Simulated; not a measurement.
# Li4N2C6, PBE: a self-consistent calculation at fixed positions

Program: an electronic-structure code (development build), plane waves with its own PAW datasets. The cell is a slab in vacuum. It was generated, and needn't be a real material.

## Input

Lengths are in Å, energies in eV and positions fractional. Keys for the starting density, mixing and convergence are left out.

```yaml
crystal:
  lattice:
    - [6.309657, 0.0, 0.0]
    - [1.802624, -4.6354, 0.0]
    - [0.0, 0.0, 16.950894]
  atoms:
    - { symbol: Li, position: [0.189884, 0.786428, 0.031723] }
    - { symbol: Li, position: [0.467798, 0.662829, 0.187667] }
    - { symbol: Li, position: [0.965799, 0.595418, 0.210535] }
    - { symbol: Li, position: [0.706435, 0.755784, 0.059543] }
    - { symbol: "N", position: [0.862179, 0.167888, 0.13956] }
    - { symbol: "N", position: [0.296674, 0.256167, 0.109078] }
    - { symbol: C, position: [0.89447, 0.999854, 0.207258] }
    - { symbol: C, position: [0.297158, 0.392122, 0.047535] }
    - { symbol: C, position: [0.778409, 0.460572, 0.14303] }
    - { symbol: C, position: [0.855937, 0.047135, 0.074982] }
    - { symbol: C, position: [0.401, 0.965858, 0.108378] }
    - { symbol: C, position: [0.307114, 0.368853, 0.18217] }
kpoints:
  mp_grid: { grid: [3, 4, 1], shift: [0.5, 0.0, 0.0] }
magnetization:
  spin_polarized: false
scf:
  occupations: { method: fermi_dirac }
  lower_state_search: "off"
hamiltonian:
  pseudopotentials: { kind: paw }
  xc: pbe
basis:
  ecutwfc: 420
```

## Result

- Free energy: -3073.4255 eV per cell, -256.1188 eV per atom (its zero depends on the PAW datasets)
- Energy extrapolated to zero smearing: -3073.3353 eV per cell
- Valence electrons: 46
- k-points at the start of the run: 7
- Spin: not polarised

Electrons near each atom are the smooth valence density's integral over a sphere (radii in Å: Li 1.40, N 1.02, C 1.06). The spheres may overlap, only waves up to 11 Å⁻¹ are summed, and the values aren't ionic charges.

| Atom | Electrons |
|---|---|
| Li 1 | 3.14 |
| Li 2 | 3.29 |
| Li 3 | 3.43 |
| Li 4 | 3.32 |
| N 5 | 5.96 |
| N 6 | 6.02 |
| C 7 | 3.78 |
| C 8 | 4.25 |
| C 9 | 4.06 |
| C 10 | 4.23 |
| C 11 | 4.02 |
| C 12 | 3.88 |

Long-wave Fourier components of the smooth valence density, as its integral over the cell times exp(-iG·r), in electrons:

| h k l | d, Å | Re | Im |
|---|---|---|---|
| 0 0 1 | 16.951 | 29.8 | -30.0 |
| 0 0 2 | 8.475 | -0.22 | -32.6 |
| 1 0 0 | 5.881 | 2.19 | -0.98 |
| 0 0 3 | 5.650 | -14.4 | -14.1 |
| 1 0 1 | 5.556 | 1.23 | -4.38 |
| 1 0 -1 | 5.556 | -1.11 | 0.20 |
| 1 0 2 | 4.832 | -2.35 | -4.02 |
| 1 0 -2 | 4.832 | -2.74 | -3.36 |
| 0 1 0 | 4.635 | 0.89 | -5.15 |
| 1 1 0 | 4.524 | 0.20 | 3.62 |
| 0 1 1 | 4.471 | -2.56 | -3.43 |
| 0 1 -1 | 4.471 | 5.46 | -3.61 |
| 1 1 1 | 4.371 | 1.07 | 1.81 |
| 1 1 -1 | 4.371 | -2.00 | 2.61 |

This state isn't known to be the ground state.
